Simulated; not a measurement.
# O2Sb4Ba4Mn4, a composed functional: a self-consistent calculation at fixed positions

Program: an electronic-structure code (development build), plane waves with its own PAW datasets. The cell is a slab in vacuum. It was generated, and needn't be a real material.

## Input

Lengths are in Å, energies in eV and positions fractional. Keys for the starting density, mixing and convergence are left out.

```yaml
crystal:
  lattice:
    - [20.228376, 0.0, 0.0]
    - [-0.016763, 4.774957, 0.0]
    - [0.0, 0.0, 13.585209]
  atoms:
    - { symbol: O, position: [0.749359, 0.931994, 0.257665] }
    - { symbol: O, position: [0.243199, 0.419206, 0.167085] }
    - { symbol: Sb, position: [0.391475, 0.870801, 0.262611] }
    - { symbol: Sb, position: [0.890949, 0.416911, 0.135938] }
    - { symbol: Sb, position: [0.118205, 0.894225, 0.249385] }
    - { symbol: Sb, position: [0.610185, 0.42953, 0.157097] }
    - { symbol: Ba, position: [0.265534, 0.911821, 0.048294] }
    - { symbol: Ba, position: [0.740737, 0.920397, 0.049688] }
    - { symbol: Ba, position: [0.005957, 0.913463, 0.058848] }
    - { symbol: Ba, position: [0.503856, 0.933251, 0.053553] }
    - { symbol: Mn, position: [0.641442, 0.935717, 0.256921] }
    - { symbol: Mn, position: [0.149807, 0.373702, 0.156064] }
    - { symbol: Mn, position: [0.85517, 0.890623, 0.265036] }
    - { symbol: Mn, position: [0.35586, 0.402622, 0.160481] }
kpoints:
  mp_grid: { grid: [1, 4, 1], shift: [0.5, 0.5, 0.0] }
magnetization:
  spin_polarized: false
scf:
  occupations: { method: cold, width: 0.0351 }
  lower_state_search: "off"
hamiltonian:
  pseudopotentials: { kind: paw }
  xc: { exchange: r2scan, correlation: pbe }
basis:
  ecutwfc: 500
```

## Result

- Free energy: -66586.3598 eV per cell, -4756.1686 eV per atom (its zero depends on the PAW datasets)
- Energy extrapolated to zero smearing: -66586.3583 eV per cell
- Valence electrons: 172
- k-points at the start of the run: 2
- Spin: not polarised

Electrons near each atom are the smooth valence density's integral over a sphere (radii in Å: O 0.95, Sb 1.40, Ba 1.40, Mn 1.40). The spheres may overlap, only waves up to 11 Å⁻¹ are summed, and the values aren't ionic charges.

| Atom | Electrons |
|---|---|
| O 1 | 5.49 |
| O 2 | 5.55 |
| Sb 3 | 12.98 |
| Sb 4 | 13.03 |
| Sb 5 | 13.00 |
| Sb 6 | 13.10 |
| Ba 7 | 7.31 |
| Ba 8 | 7.29 |
| Ba 9 | 7.32 |
| Ba 10 | 7.32 |
| Mn 11 | 13.90 |
| Mn 12 | 14.25 |
| Mn 13 | 13.78 |
| Mn 14 | 13.94 |

Long-wave Fourier components of the smooth valence density, as its integral over the cell times exp(-iG·r), in electrons:

| h k l | d, Å | Re | Im |
|---|---|---|---|
| 1 0 0 | 20.228 | -2.48 | -1.12 |
| 0 0 1 | 13.585 | 68.2 | -130 |
| 1 0 1 | 11.278 | 0.24 | -3.59 |
| 1 0 -1 | 11.278 | 0.50 | -7.82 |
| 2 0 0 | 10.114 | -16.4 | -0.96 |
| 2 0 1 | 8.113 | -5.19 | 13.8 |
| 2 0 -1 | 8.113 | -1.54 | -15.8 |
| 0 0 2 | 6.793 | -56.4 | -69.3 |
| 3 0 0 | 6.743 | 0.11 | 2.27 |
| 1 0 2 | 6.439 | -8.21 | -4.06 |
| 1 0 -2 | 6.439 | 13.3 | -1.31 |
| 3 0 1 | 6.040 | 0.27 | 12.7 |
| 3 0 -1 | 6.040 | 3.17 | 10.3 |
| 2 0 2 | 5.639 | 8.53 | 7.96 |

This state isn't known to be the ground state.
